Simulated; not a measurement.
# Cm2O4, PBE +U: a self-consistent calculation at fixed positions

Program: an electronic-structure code (development build), plane waves with its own PAW datasets. The cell is a known structure type with other elements put in, at an estimated volume. It was generated, and needn't be a real material.

## Input

Lengths are in Å, energies in eV and positions fractional. Keys for the starting density, mixing and convergence are left out.

```yaml
crystal:
  lattice:
    - [2.6828088, 2.6828088, 0.0]
    - [-2.6828088, 2.6828088, 0.0]
    - [0.0, 0.0, 5.3656176]
  atoms:
    - { symbol: Cm, position: [0.0, 0.0, 0.0], spin: 6.0 }
    - { symbol: Cm, position: [0.5, 0.5, 0.5], spin: 6.0 }
    - { symbol: O, position: [0.5, 0.0, 0.25] }
    - { symbol: O, position: [0.0, 0.5, 0.75] }
    - { symbol: O, position: [0.5, 0.0, 0.75] }
    - { symbol: O, position: [0.0, 0.5, 0.25] }
kpoints:
  mp_grid: { grid: [5, 5, 4], shift: [0.0, 0.0, 0.0] }
magnetization:
  spin_polarized: true
scf:
  occupations: { method: gaussian, width: 0.0836 }
hamiltonian:
  pseudopotentials: { kind: paw }
  xc: pbe
  hubbard:
    projectors: all-electron-ortho-atomic
    sites: [{ species: Cm, l: f, u_eff: 3.84 }]
basis:
  ecutwfc: 420
```

## Result

- Free energy: -34662.9397 eV per cell, -5777.1566 eV per atom (its zero depends on the PAW datasets)
- Energy extrapolated to zero smearing: -34662.9337 eV per cell
- Valence electrons: 60
- k-points at the start of the run: 18
- Spin: collinear
- Total spin moment of the cell: about 12.0 μB

Electrons near each atom are the smooth valence density's integral over a sphere (radii in Å: Cm 1.40, O 0.95). The spheres may overlap, only waves up to 11 Å⁻¹ are summed, and the values aren't ionic charges. The spin moments are the program's own, from other spheres that don't overlap.

| Atom | Electrons | Spin moment, μB |
|---|---|---|
| Cm 1 | 15.53 | 6.08 |
| Cm 2 | 15.53 | 6.08 |
| O 3 | 5.69 | -0.30 |
| O 4 | 5.69 | -0.30 |
| O 5 | 5.69 | -0.30 |
| O 6 | 5.69 | -0.30 |

Long-wave Fourier components of the smooth valence density, as its integral over the cell times exp(-iG·r), in electrons:

| h k l | d, Å | Re | Im |
|---|---|---|---|
| 0 1 1 | 3.098 | 19.8 | 0.00 |
| 0 1 -1 | 3.098 | 19.8 | 0.00 |
| 1 0 1 | 3.098 | 19.8 | 0.00 |
| 1 0 -1 | 3.098 | 19.8 | 0.00 |
| 0 0 2 | 2.683 | 0.18 | 0.00 |
| 1 1 0 | 2.683 | 0.18 | 0.00 |
| 1 -1 0 | 2.683 | 0.18 | 0.00 |
| 0 2 0 | 1.897 | 21.0 | 0.00 |
| 1 1 2 | 1.897 | 21.0 | 0.00 |
| 1 1 -2 | 1.897 | 21.0 | 0.00 |
| 1 -1 2 | 1.897 | 21.0 | 0.00 |
| 1 -1 -2 | 1.897 | 21.0 | 0.00 |
| 2 0 0 | 1.897 | 21.0 | 0.00 |
| 0 1 3 | 1.618 | 6.70 | 0.00 |

This state isn't known to be the ground state. An open f shell has many self-consistent states, and a run often ends in a higher one.
